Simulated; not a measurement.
# Pd6Gd2, PBE: a self-consistent calculation at fixed positions

Program: an electronic-structure code (development build), plane waves with its own PAW datasets. The cell matches entry 1522422 of the Crystallography Open Database, at 1.040 times its volume per atom.

## Input

Lengths are in Å, energies in eV and positions fractional. Keys for the starting density, mixing and convergence are left out.

```yaml
crystal:
  lattice:
    - [8.26851533, 0.0, 0.0]
    - [0.0, 4.13425767, 0.0]
    - [0.0, 0.0, 4.13425767]
  atoms:
    - { symbol: Pd, position: [0.0, 0.5, 0.5], spin: 1.0 }
    - { symbol: Pd, position: [0.5, 0.5, 0.5], spin: -1.0 }
    - { symbol: Pd, position: [0.25, 0.0, 0.5], spin: 1.0 }
    - { symbol: Pd, position: [0.75, 0.0, 0.5], spin: -1.0 }
    - { symbol: Pd, position: [0.25, 0.5, 0.0], spin: 1.0 }
    - { symbol: Pd, position: [0.75, 0.5, 0.0], spin: -1.0 }
    - { symbol: Gd, position: [0.0, 0.0, 0.0], spin: 7.0 }
    - { symbol: Gd, position: [0.5, 0.0, 0.0], spin: -7.0 }
kpoints:
  mp_grid: { grid: [2, 4, 4], shift: [0.0, 0.0, 0.0] }
magnetization:
  spin_polarized: true
scf:
  occupations: { method: fermi_dirac }
hamiltonian:
  pseudopotentials: { kind: paw }
  xc: pbe
basis:
  ecutwfc: 420
```

## Result

- Free energy: -60508.3741 eV per cell, -7563.5468 eV per atom (its zero depends on the PAW datasets)
- Energy extrapolated to zero smearing: -60508.3381 eV per cell
- Valence electrons: 144
- k-points at the start of the run: 12
- Spin: collinear
- Total spin moment of the cell: about 0.0 μB

Electrons near each atom are the smooth valence density's integral over a sphere (radii in Å: Pd 1.40, Gd 1.40). The spheres may overlap, only waves up to 11 Å⁻¹ are summed, and the values aren't ionic charges. The spin moments are the program's own, from other spheres that don't overlap.

| Atom | Electrons | Spin moment, μB |
|---|---|---|
| Pd 1 | 17.31 | 0.01 |
| Pd 2 | 17.31 | -0.01 |
| Pd 3 | 17.31 | 0.00 |
| Pd 4 | 17.31 | 0.00 |
| Pd 5 | 17.31 | 0.00 |
| Pd 6 | 17.31 | 0.00 |
| Gd 7 | 15.86 | 6.93 |
| Gd 8 | 15.86 | -6.93 |

Long-wave Fourier components of the smooth valence density, as its integral over the cell times exp(-iG·r), in electrons:

| h k l | d, Å | Re | Im |
|---|---|---|---|
| 0 0 1 | 4.134 | -2.34 | 0.00 |
| 0 1 0 | 4.134 | -2.34 | 0.00 |
| 2 0 0 | 4.134 | -2.34 | 0.00 |
| 0 1 1 | 2.923 | -2.48 | 0.00 |
| 0 1 -1 | 2.923 | -2.48 | 0.00 |
| 2 0 1 | 2.923 | -2.48 | 0.00 |
| 2 0 -1 | 2.923 | -2.48 | 0.00 |
| 2 1 0 | 2.923 | -2.48 | 0.00 |
| 2 -1 0 | 2.923 | -2.48 | 0.00 |
| 2 1 1 | 2.387 | 72.5 | 0.00 |
| 2 1 -1 | 2.387 | 72.5 | 0.00 |
| 2 -1 1 | 2.387 | 72.5 | 0.00 |
| 2 -1 -1 | 2.387 | 72.5 | 0.00 |
| 0 0 2 | 2.067 | 60.3 | 0.00 |

This state isn't known to be the ground state.
